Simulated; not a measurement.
# Ti2N2Br2, PBEsol: a self-consistent calculation at fixed positions

Program: an electronic-structure code (development build), plane waves with its own PAW datasets. The cell is a slab in vacuum. It was generated, and needn't be a real material.

## Input

Lengths are in Å, energies in eV and positions fractional. Keys for the starting density, mixing and convergence are left out.

```yaml
crystal:
  lattice:
    - [3.955206, 0.0, 0.0]
    - [0.058008, 3.396945, 0.0]
    - [0.0, 0.0, 21.31312136]
  atoms:
    - { symbol: Ti, position: [0.935274, 0.521751, 0.53138255] }
    - { symbol: Ti, position: [0.450243, 0.037144, 0.46038256] }
    - { symbol: "N", position: [0.953971, 0.105526, 0.47496225] }
    - { symbol: "N", position: [0.47535, 0.509576, 0.52943593] }
    - { symbol: Br, position: [0.965951, 0.999313, 0.63007152] }
    - { symbol: Br, position: [0.484825, 0.506362, 0.36992849] }
kpoints:
  mp_grid: { grid: [5, 5, 1], shift: [0.5, 0.5, 0.0] }
magnetization:
  spin_polarized: false
scf:
  occupations: { method: fermi_dirac }
hamiltonian:
  pseudopotentials: { kind: paw }
  xc: pbesol
basis:
  ecutwfc: 420
efield:
  axis: 3
  dipole_correction: true
  amplitude: -0.221
```

## Result

- Free energy: -11185.1823 eV per cell, -1864.1971 eV per atom (its zero depends on the PAW datasets)
- Energy extrapolated to zero smearing: -11185.1798 eV per cell
- Valence electrons: 48
- k-points at the start of the run: 13
- Spin: not polarised

Electrons near each atom are the smooth valence density's integral over a sphere (radii in Å: Ti 1.40, N 1.02, Br 1.40). The spheres may overlap, only waves up to 11 Å⁻¹ are summed, and the values aren't ionic charges.

| Atom | Electrons |
|---|---|
| Ti 1 | 11.75 |
| Ti 2 | 11.23 |
| N 3 | 4.97 |
| N 4 | 4.86 |
| Br 5 | 6.02 |
| Br 6 | 6.10 |

Long-wave Fourier components of the smooth valence density, as the integral over the cell of the density times exp(-iG·r), in electrons:

| h k l | d, Å | Re | Im |
|---|---|---|---|
| 0 0 1 | 21.313 | -42.3 | -0.41 |
| 0 0 2 | 10.657 | 28.8 | 0.74 |
| 0 0 3 | 7.104 | -15.6 | -0.92 |
| 0 0 4 | 5.328 | 8.68 | 0.90 |
| 0 0 5 | 4.263 | -7.95 | -0.66 |
| 1 0 0 | 3.955 | -0.46 | 1.81 |
| 1 0 1 | 3.888 | -1.61 | 6.34 |
| 1 0 -1 | 3.888 | 2.23 | -9.65 |
| 1 0 2 | 3.708 | 3.17 | -10.4 |
| 1 0 -2 | 3.708 | -3.01 | 13.0 |
| 0 0 6 | 3.552 | 9.02 | 0.26 |
| 1 0 3 | 3.455 | -3.93 | 9.02 |
| 1 0 -3 | 3.455 | 2.67 | -11.0 |
| 0 1 0 | 3.397 | -0.95 | -2.73 |

This state isn't known to be the ground state.
